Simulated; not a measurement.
# Rb4Pt6S7, r2SCAN: a self-consistent calculation at fixed positions

Program: an electronic-structure code (development build), plane waves with its own PAW datasets. The cell is a crystal's, with a point defect. It was generated, and needn't be a real material.

## Input

Lengths are in Å, energies in eV and positions fractional. Keys for the starting density, mixing and convergence are left out.

```yaml
crystal:
  lattice:
    - [-6.305986, 5.323091, 6.546291]
    - [3.155705, -0.00038, 6.549207]
    - [3.155353, 5.326047, -0.000141]
  atoms:
    - { symbol: Rb, position: [0.176633, 0.496621, 0.830871] }
    - { symbol: Rb, position: [0.676356, 0.036897, 0.336703] }
    - { symbol: Rb, position: [0.343754, 0.988016, 0.628262] }
    - { symbol: Rb, position: [0.862785, 0.45236, 0.165494] }
    - { symbol: Pt, position: [0.997896, 0.051017, 0.997949] }
    - { symbol: Pt, position: [0.521729, 0.48245, 0.504845] }
    - { symbol: S, position: [0.676131, 0.594501, 0.701411] }
    - { symbol: S, position: [0.4592, 0.787393, 0.214545] }
    - { symbol: S, position: [0.992544, 0.238458, 0.678252] }
    - { symbol: S, position: [0.37553, 0.37507, 0.324965] }
    - { symbol: S, position: [0.837004, 0.902368, 0.812487] }
    - { symbol: S, position: [0.046806, 0.744894, 0.305713] }
    - { symbol: S, position: [0.529353, 0.231888, 0.835653] }
    - { symbol: Pt, position: [0.988824, 0.045433, 0.497493] }
    - { symbol: Pt, position: [0.485987, 0.510262, 8.1e-05] }
    - { symbol: Pt, position: [0.269902, 0.757742, 0.237598] }
    - { symbol: Pt, position: [0.753962, 0.263283, 0.754271] }
kpoints:
  mp_grid: { grid: [2, 3, 3], shift: [0.5, 0.0, 0.5] }
magnetization:
  spin_polarized: false
scf:
  occupations: { method: fermi_dirac, width: 0.0469 }
  lower_state_search: "off"
hamiltonian:
  pseudopotentials: { kind: paw }
  xc: r2scan
total_charge: -1
basis:
  ecutwfc: 500
```

## Result

- Free energy: -94673.1119 eV per cell, -5569.0066 eV per atom (its zero depends on the PAW datasets)
- Energy extrapolated to zero smearing: -94673.0753 eV per cell
- Valence electrons: 187
- k-points at the start of the run: 9
- Spin: not polarised

Electrons near each atom are the smooth valence density's integral over a sphere (radii in Å: Rb 1.40, Pt 1.40, S 1.32). The spheres may overlap, only waves up to 11 Å⁻¹ are summed, and the values aren't ionic charges.

| Atom | Electrons |
|---|---|
| Rb 1 | 7.46 |
| Rb 2 | 7.48 |
| Rb 3 | 7.49 |
| Rb 4 | 7.50 |
| Pt 5 | 17.08 |
| Pt 6 | 17.03 |
| S 7 | 5.40 |
| S 8 | 5.76 |
| S 9 | 6.24 |
| S 10 | 5.42 |
| S 11 | 5.25 |
| S 12 | 5.39 |
| S 13 | 5.46 |
| Pt 14 | 17.30 |
| Pt 15 | 17.01 |
| Pt 16 | 17.29 |
| Pt 17 | 17.19 |

Long-wave Fourier components of the smooth valence density, as its integral over the cell times exp(-iG·r), in electrons:

| h k l | d, Å | Re | Im |
|---|---|---|---|
| 1 0 0 | 10.025 | -4.23 | 5.90 |
| 0 1 0 | 6.805 | -3.39 | -11.6 |
| 1 1 0 | 6.548 | 84.8 | -7.38 |
| 0 0 1 | 6.023 | -1.94 | 3.47 |
| 1 0 1 | 5.325 | -21.7 | 1.76 |
| 1 1 1 | 5.049 | 3.40 | 0.09 |
| 0 1 1 | 5.015 | 25.3 | 1.99 |
| 1 0 -1 | 5.015 | 28.5 | -6.23 |
| 1 -1 0 | 5.014 | 18.8 | 10.6 |
| 2 0 0 | 5.013 | 29.5 | 11.0 |
| 2 1 0 | 4.717 | -0.11 | -4.44 |
| 0 1 -1 | 4.132 | -40.3 | 3.83 |
| 2 1 1 | 4.131 | -32.7 | -2.77 |
| 1 -1 -1 | 4.076 | -3.96 | -1.51 |

This state isn't known to be the ground state.
